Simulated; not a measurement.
# Hf, PBE: a self-consistent calculation at fixed positions

Program: an electronic-structure code (development build), plane waves with its own PAW datasets. The system is an isolated atom, molecule or cluster in a periodic box.

## Input

Lengths are in Å, energies in eV and positions fractional. Keys for the starting density, mixing and convergence are left out.

```yaml
crystal:
  lattice:
    - [10.41446, 0.0, 0.0]
    - [0.0, 9.465015, 0.0]
    - [0.0, 0.0, 8.543392]
  atoms:
    - { symbol: Hf, position: [0.494276, 0.511689, 0.134351] }
kpoints:
  mp_grid: { grid: [1, 1, 1], shift: [0.0, 0.0, 0.0] }
magnetization:
  spin_polarized: false
scf:
  occupations: { method: methfessel_paxton, width: 0.0107 }
  lower_state_search: "off"
hamiltonian:
  pseudopotentials: { kind: paw }
  xc: pbe
basis:
  ecutwfc: 420
```

## Result

- Free energy: -15714.1884 eV per cell, -15714.1884 eV per atom (its zero depends on the PAW datasets)
- Energy extrapolated to zero smearing: -15714.1869 eV per cell
- Valence electrons: 26
- k-points at the start of the run: 1
- Spin: not polarised

Electrons near each atom are the smooth valence density's integral over a sphere (radii in Å: Hf 1.40). The spheres may overlap, only waves up to 11 Å⁻¹ are summed, and the values aren't ionic charges.

| Atom | Electrons |
|---|---|
| Hf 1 | 23.66 |

Long-wave Fourier components of the smooth valence density, as its integral over the cell times exp(-iG·r), in electrons:

| h k l | d, Å | Re | Im |
|---|---|---|---|
| 1 0 0 | 10.415 | -24.8 | -0.89 |
| 0 1 0 | 9.465 | -24.6 | 1.81 |
| 0 0 1 | 8.543 | 16.2 | -18.2 |
| 1 1 0 | 7.004 | 23.6 | -0.89 |
| 1 -1 0 | 7.004 | 23.5 | 2.58 |
| 1 0 1 | 6.605 | -16.1 | 16.9 |
| 1 0 -1 | 6.605 | -14.9 | -18.0 |
| 0 1 1 | 6.342 | -14.1 | 18.4 |
| 0 1 -1 | 6.342 | -16.6 | -16.1 |
| 1 1 1 | 5.417 | 14.2 | -17.2 |
| 1 1 -1 | 5.417 | 15.4 | 16.1 |
| 1 -1 1 | 5.417 | 16.5 | -15.0 |
| 1 -1 -1 | 5.417 | 12.9 | 18.2 |
| 2 0 0 | 5.207 | 22.1 | 1.59 |

This state isn't known to be the ground state.
